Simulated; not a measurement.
# Pt2Dy2Si4, PBE: a self-consistent calculation at fixed positions

Program: an electronic-structure code (development build), plane waves with its own PAW datasets. The cell is a known structure type with other elements put in, then strained and with its atoms displaced. It was generated, and needn't be a real material.

## Input

Lengths are in Å, energies in eV and positions fractional. Keys for the starting density, mixing and convergence are left out.

```yaml
crystal:
  lattice:
    - [4.093061, 0.027993, 0.006598]
    - [1.989587, -8.151919, -0.0858]
    - [-0.006521, -0.043295, -4.050446]
  atoms:
    - { symbol: Pt, position: [0.642648, 0.679085, 0.239654] }
    - { symbol: Pt, position: [0.358074, 0.313773, 0.69423] }
    - { symbol: Dy, position: [0.138605, 0.796651, 0.765979] }
    - { symbol: Dy, position: [0.86005, 0.222403, 0.217781] }
    - { symbol: Si, position: [0.458932, 0.056681, 0.802967] }
    - { symbol: Si, position: [0.579198, 0.947722, 0.230696] }
    - { symbol: Si, position: [0.265974, 0.480494, 0.258882] }
    - { symbol: Si, position: [0.77275, 0.516785, 0.802717] }
kpoints:
  mp_grid: { grid: [5, 3, 5], shift: [0.0, 0.5, 0.0] }
magnetization:
  spin_polarized: false
scf:
  occupations: { method: fermi_dirac }
  lower_state_search: "off"
hamiltonian:
  pseudopotentials: { kind: paw }
  xc: pbe
basis:
  ecutwfc: 420
```

## Result

- Free energy: -48796.6601 eV per cell, -6099.5825 eV per atom (its zero depends on the PAW datasets)
- Energy extrapolated to zero smearing: -48795.9065 eV per cell
- Valence electrons: 92
- k-points at the start of the run: 38
- Spin: not polarised

Electrons near each atom are the smooth valence density's integral over a sphere (radii in Å: Pt 1.40, Dy 1.40, Si 1.40). The spheres may overlap, only waves up to 11 Å⁻¹ are summed, and the values aren't ionic charges.

| Atom | Electrons |
|---|---|
| Pt 1 | 17.50 |
| Pt 2 | 17.56 |
| Dy 3 | 18.02 |
| Dy 4 | 18.08 |
| Si 5 | 4.35 |
| Si 6 | 4.19 |
| Si 7 | 3.80 |
| Si 8 | 3.70 |

Long-wave Fourier components of the smooth valence density, as its integral over the cell times exp(-iG·r), in electrons:

| h k l | d, Å | Re | Im |
|---|---|---|---|
| 0 1 0 | 8.164 | -5.44 | -0.98 |
| 0 2 0 | 4.082 | -37.9 | 2.44 |
| 0 0 1 | 4.050 | 2.35 | -0.78 |
| 1 0 0 | 3.983 | -1.18 | 0.57 |
| 1 1 0 | 3.957 | 10.2 | -1.15 |
| 0 1 1 | 3.659 | -1.74 | 5.78 |
| 0 1 -1 | 3.597 | 6.97 | 0.74 |
| 1 -1 0 | 3.293 | 4.74 | -1.42 |
| 1 2 0 | 3.250 | 15.3 | 2.03 |
| 0 2 1 | 2.906 | -25.2 | -2.80 |
| 1 0 -1 | 2.851 | -29.2 | 3.90 |
| 0 2 -1 | 2.844 | 23.5 | -4.21 |
| 1 1 1 | 2.834 | -22.4 | -4.28 |
| 1 0 1 | 2.828 | 36.5 | 5.31 |

This state isn't known to be the ground state.
